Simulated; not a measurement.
# Li8P8, PBE: a self-consistent calculation at fixed positions

Program: an electronic-structure code (development build), plane waves with its own PAW datasets. The cell is strained, with displaced atoms. It was generated, and needn't be a real material.

## Input

Lengths are in Å, energies in eV and positions fractional. Keys for the starting density, mixing and convergence are left out.

```yaml
crystal:
  lattice:
    - [5.68783, -0.102872, 0.029511]
    - [-0.091041, 5.016889, -0.079488]
    - [0.805786, -0.159201, 9.312715]
  atoms:
    - { symbol: Li, position: [0.90771, 0.36366, 0.334269] }
    - { symbol: Li, position: [0.543699, 0.840291, 0.153277] }
    - { symbol: Li, position: [0.119307, 0.59215, 0.664172] }
    - { symbol: Li, position: [0.369642, 0.138473, 0.841848] }
    - { symbol: Li, position: [0.166709, 0.656169, 0.018336] }
    - { symbol: Li, position: [0.309364, 0.137846, 0.467176] }
    - { symbol: Li, position: [0.799246, 0.34162, 0.976484] }
    - { symbol: Li, position: [0.716566, 0.900564, 0.534121] }
    - { symbol: P, position: [0.984657, 0.904687, 0.264983] }
    - { symbol: P, position: [0.493503, 0.378011, 0.210359] }
    - { symbol: P, position: [0.952374, 0.113371, 0.703989] }
    - { symbol: P, position: [0.555427, 0.596465, 0.791796] }
    - { symbol: P, position: [0.235377, 0.142601, 0.089731] }
    - { symbol: P, position: [0.317222, 0.662954, 0.403957] }
    - { symbol: P, position: [0.763356, 0.818885, 0.874951] }
    - { symbol: P, position: [0.710841, 0.350906, 0.625901] }
kpoints:
  mp_grid: { grid: [3, 4, 2], shift: [0.5, 0.5, 0.0] }
magnetization:
  spin_polarized: false
scf:
  occupations: { method: fermi_dirac }
  lower_state_search: "off"
hamiltonian:
  pseudopotentials: { kind: paw }
  xc: pbe
basis:
  ecutwfc: 420
```

## Result

- Free energy: -7688.2240 eV per cell, -480.5140 eV per atom (its zero depends on the PAW datasets)
- Energy extrapolated to zero smearing: -7688.2164 eV per cell
- Valence electrons: 64
- k-points at the start of the run: 12
- Spin: not polarised

Electrons near each atom are the smooth valence density's integral over a sphere (radii in Å: Li 1.40, P 1.39). The spheres may overlap, only waves up to 11 Å⁻¹ are summed, and the values aren't ionic charges.

| Atom | Electrons |
|---|---|
| Li 1 | 2.67 |
| Li 2 | 2.85 |
| Li 3 | 2.68 |
| Li 4 | 2.75 |
| Li 5 | 2.64 |
| Li 6 | 2.67 |
| Li 7 | 2.63 |
| Li 8 | 2.81 |
| P 9 | 4.31 |
| P 10 | 4.56 |
| P 11 | 4.82 |
| P 12 | 5.38 |
| P 13 | 4.61 |
| P 14 | 4.30 |
| P 15 | 5.14 |
| P 16 | 5.01 |

Long-wave Fourier components of the smooth valence density, as its integral over the cell times exp(-iG·r), in electrons:

| h k l | d, Å | Re | Im |
|---|---|---|---|
| 0 0 1 | 9.305 | 1.02 | 1.39 |
| 1 0 0 | 5.662 | -1.38 | 1.73 |
| 1 0 1 | 5.044 | -9.18 | -0.03 |
| 0 1 0 | 5.013 | 0.03 | -0.87 |
| 1 0 -1 | 4.653 | 5.39 | -1.10 |
| 0 0 2 | 4.652 | -4.51 | -0.97 |
| 0 1 -1 | 4.472 | 0.35 | 1.98 |
| 0 1 1 | 4.357 | 0.80 | -0.48 |
| 1 -1 0 | 3.817 | 3.19 | 0.06 |
| 1 0 2 | 3.766 | -0.26 | -3.52 |
| 1 1 0 | 3.692 | 2.69 | -1.17 |
| 1 -1 1 | 3.641 | 1.00 | -2.05 |
| 1 1 1 | 3.475 | -2.15 | -2.06 |
| 0 1 -2 | 3.464 | 3.82 | 0.66 |

This state isn't known to be the ground state.
